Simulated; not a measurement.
# Hg, a composed functional: a self-consistent calculation at fixed positions

Program: an electronic-structure code (development build), plane waves with its own PAW datasets. The cell is a known structure type with other elements put in, at an estimated volume. It was generated, and needn't be a real material.

## Input

Lengths are in Å, energies in eV and positions fractional. Keys for the starting density, mixing and convergence are left out.

```yaml
crystal:
  lattice:
    - [0.0, 2.379071, 2.379071]
    - [2.379071, 0.0, 2.379071]
    - [2.379071, 2.379071, 0.0]
  atoms:
    - { symbol: Hg, position: [0.0, 0.0, 0.0] }
kpoints:
  mp_grid: { grid: [7, 7, 7], shift: [0.0, 0.0, 0.0] }
magnetization:
  spin_polarized: false
scf:
  occupations: { method: fermi_dirac, width: 0.0406 }
  lower_state_search: "off"
hamiltonian:
  pseudopotentials: { kind: paw }
  xc: { exchange: r2scan, correlation: pbe }
basis:
  ecutwfc: 500
```

## Result

- Free energy: -13825.9173 eV per cell, -13825.9173 eV per atom (its zero depends on the PAW datasets)
- Energy extrapolated to zero smearing: -13825.9149 eV per cell
- Valence electrons: 20
- k-points at the start of the run: 20
- Spin: not polarised

Electrons near each atom are the smooth valence density's integral over a sphere (radii in Å: Hg 1.40). The spheres may overlap, only waves up to 11 Å⁻¹ are summed, and the values aren't ionic charges.

| Atom | Electrons |
|---|---|
| Hg 1 | 18.50 |

Long-wave Fourier components of the smooth valence density, as its integral over the cell times exp(-iG·r), in electrons:

| h k l | d, Å | Re | Im |
|---|---|---|---|
| 0 0 1 | 2.747 | 11.6 | 0.00 |
| 0 1 0 | 2.747 | 11.6 | 0.00 |
| 1 0 0 | 2.747 | 11.6 | 0.00 |
| 1 1 1 | 2.747 | 11.6 | 0.00 |
| 0 1 1 | 2.379 | 9.93 | 0.00 |
| 1 0 1 | 2.379 | 9.93 | 0.00 |
| 1 1 0 | 2.379 | 9.93 | 0.00 |
| 0 1 -1 | 1.682 | 5.68 | 0.00 |
| 1 0 -1 | 1.682 | 5.68 | 0.00 |
| 1 1 2 | 1.682 | 5.68 | 0.00 |
| 1 2 1 | 1.682 | 5.68 | 0.00 |
| 1 -1 0 | 1.682 | 5.68 | 0.00 |
| 2 1 1 | 1.682 | 5.68 | 0.00 |
| 0 1 2 | 1.435 | 3.82 | 0.00 |

This state isn't known to be the ground state.
